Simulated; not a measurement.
# ErSi2Ru2, a composed functional: a self-consistent calculation at fixed positions

Program: an electronic-structure code (development build), plane waves with its own PAW datasets. The cell is a known structure type with other elements put in, at an estimated volume. It was generated, and needn't be a real material.

## Input

Lengths are in Å, energies in eV and positions fractional. Keys for the starting density, mixing and convergence are left out.

```yaml
crystal:
  lattice:
    - [0.0, 4.060616, 0.0]
    - [4.060616, 0.0, 0.0]
    - [2.030308, 2.030308, -4.748731]
  atoms:
    - { symbol: Er, position: [0.0, 0.0, 0.0] }
    - { symbol: Si, position: [0.3726, 0.3726, 0.2548] }
    - { symbol: Si, position: [0.6274, 0.6274, 0.7452] }
    - { symbol: Ru, position: [0.75, 0.25, 0.5] }
    - { symbol: Ru, position: [0.25, 0.75, 0.5] }
kpoints:
  mp_grid: { grid: [5, 5, 4], shift: [0.5, 0.5, 0.5] }
magnetization:
  spin_polarized: false
scf:
  occupations: { method: fermi_dirac }
  lower_state_search: "off"
hamiltonian:
  pseudopotentials: { kind: paw }
  xc:
    exchange: { pbe: { weight: 1.0, kappa: 1.14, mu: 0.2017 } }
    correlation: pbe
basis:
  ecutwfc: 420
```

## Result

- Free energy: -25081.2295 eV per cell, -5016.2459 eV per atom (its zero depends on the PAW datasets)
- Energy extrapolated to zero smearing: -25080.9142 eV per cell
- Valence electrons: 62
- k-points at the start of the run: 30
- Spin: not polarised

Electrons near each atom are the smooth valence density's integral over a sphere (radii in Å: Er 1.40, Si 1.40, Ru 1.40). The spheres may overlap, only waves up to 11 Å⁻¹ are summed, and the values aren't ionic charges.

| Atom | Electrons |
|---|---|
| Er 1 | 20.04 |
| Si 2 | 4.18 |
| Si 3 | 4.18 |
| Ru 4 | 15.61 |
| Ru 5 | 15.61 |

Long-wave Fourier components of the smooth valence density, as its integral over the cell times exp(-iG·r), in electrons:

| h k l | d, Å | Re | Im |
|---|---|---|---|
| 0 0 1 | 4.749 | -7.98 | 0.00 |
| 0 1 0 | 3.734 | 14.0 | 0.00 |
| 0 1 1 | 3.734 | 14.0 | 0.00 |
| 1 0 0 | 3.734 | 14.0 | 0.00 |
| 1 0 1 | 3.734 | 14.0 | 0.00 |
| 1 1 1 | 2.871 | -2.54 | 0.00 |
| 1 -1 0 | 2.871 | -2.54 | 0.00 |
| 0 1 2 | 2.497 | 13.5 | 0.00 |
| 0 1 -1 | 2.497 | 13.5 | 0.00 |
| 1 0 2 | 2.497 | 13.5 | 0.00 |
| 1 0 -1 | 2.497 | 13.5 | 0.00 |
| 1 1 0 | 2.457 | 28.0 | 0.00 |
| 1 1 2 | 2.457 | 28.0 | 0.00 |
| 1 -1 1 | 2.457 | 28.0 | 0.00 |

This state isn't known to be the ground state.
